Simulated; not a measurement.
# Ag4Lu, PBE: a self-consistent calculation at fixed positions

Program: an electronic-structure code (development build), plane waves with its own PAW datasets. The cell is strained, with displaced atoms. It was generated, and needn't be a real material.

## Input

Lengths are in Å, energies in eV and positions fractional. Keys for the starting density, mixing and convergence are left out.

```yaml
crystal:
  lattice:
    - [-0.003107, -0.003756, 4.152552]
    - [3.329648, -3.335621, 2.076797]
    - [3.32815, 3.331016, -2.081781]
  atoms:
    - { symbol: Ag, position: [0.350218, 0.822264, 0.598349] }
    - { symbol: Ag, position: [0.236849, 0.405656, 0.818272] }
    - { symbol: Ag, position: [0.51862, 0.205577, 0.369289] }
    - { symbol: Ag, position: [0.868835, 0.55563, 0.20686] }
    - { symbol: Lu, position: [0.997118, 0.038292, 0.004951] }
kpoints:
  mp_grid: { grid: [5, 4, 4], shift: [0.5, 0.0, 0.0] }
magnetization:
  spin_polarized: false
scf:
  occupations: { method: fermi_dirac }
  lower_state_search: "off"
hamiltonian:
  pseudopotentials: { kind: paw }
  xc: pbe
basis:
  ecutwfc: 420
```

## Result

- Free energy: -45094.4348 eV per cell, -9018.8870 eV per atom (its zero depends on the PAW datasets)
- Energy extrapolated to zero smearing: -45094.4034 eV per cell
- Valence electrons: 101
- k-points at the start of the run: 42
- Spin: not polarised

Electrons near each atom are the smooth valence density's integral over a sphere (radii in Å: Ag 1.40, Lu 1.40). The spheres may overlap, only waves up to 11 Å⁻¹ are summed, and the values aren't ionic charges.

| Atom | Electrons |
|---|---|
| Ag 1 | 18.11 |
| Ag 2 | 18.20 |
| Ag 3 | 18.31 |
| Ag 4 | 18.28 |
| Lu 5 | 23.04 |

Long-wave Fourier components of the smooth valence density, as its integral over the cell times exp(-iG·r), in electrons:

| h k l | d, Å | Re | Im |
|---|---|---|---|
| 0 1 0 | 4.713 | 3.56 | -9.44 |
| 0 0 1 | 4.706 | 8.00 | -3.94 |
| 1 1 -1 | 3.527 | 6.36 | -9.56 |
| 1 0 -1 | 3.526 | 7.51 | 8.71 |
| 1 0 0 | 3.521 | 7.16 | -13.0 |
| 1 1 0 | 3.521 | 1.25 | 1.82 |
| 0 1 -1 | 3.331 | 7.53 | -9.54 |
| 0 1 1 | 3.329 | -3.27 | -5.12 |
| 1 2 -1 | 2.423 | -1.65 | -8.74 |
| 1 1 -2 | 2.422 | 56.3 | -0.95 |
| 1 0 -2 | 2.421 | 4.31 | 6.17 |
| 1 -1 -1 | 2.421 | 52.0 | 5.00 |
| 1 -1 0 | 2.421 | 1.16 | -4.55 |
| 1 2 0 | 2.420 | 53.4 | -3.59 |

This state isn't known to be the ground state.
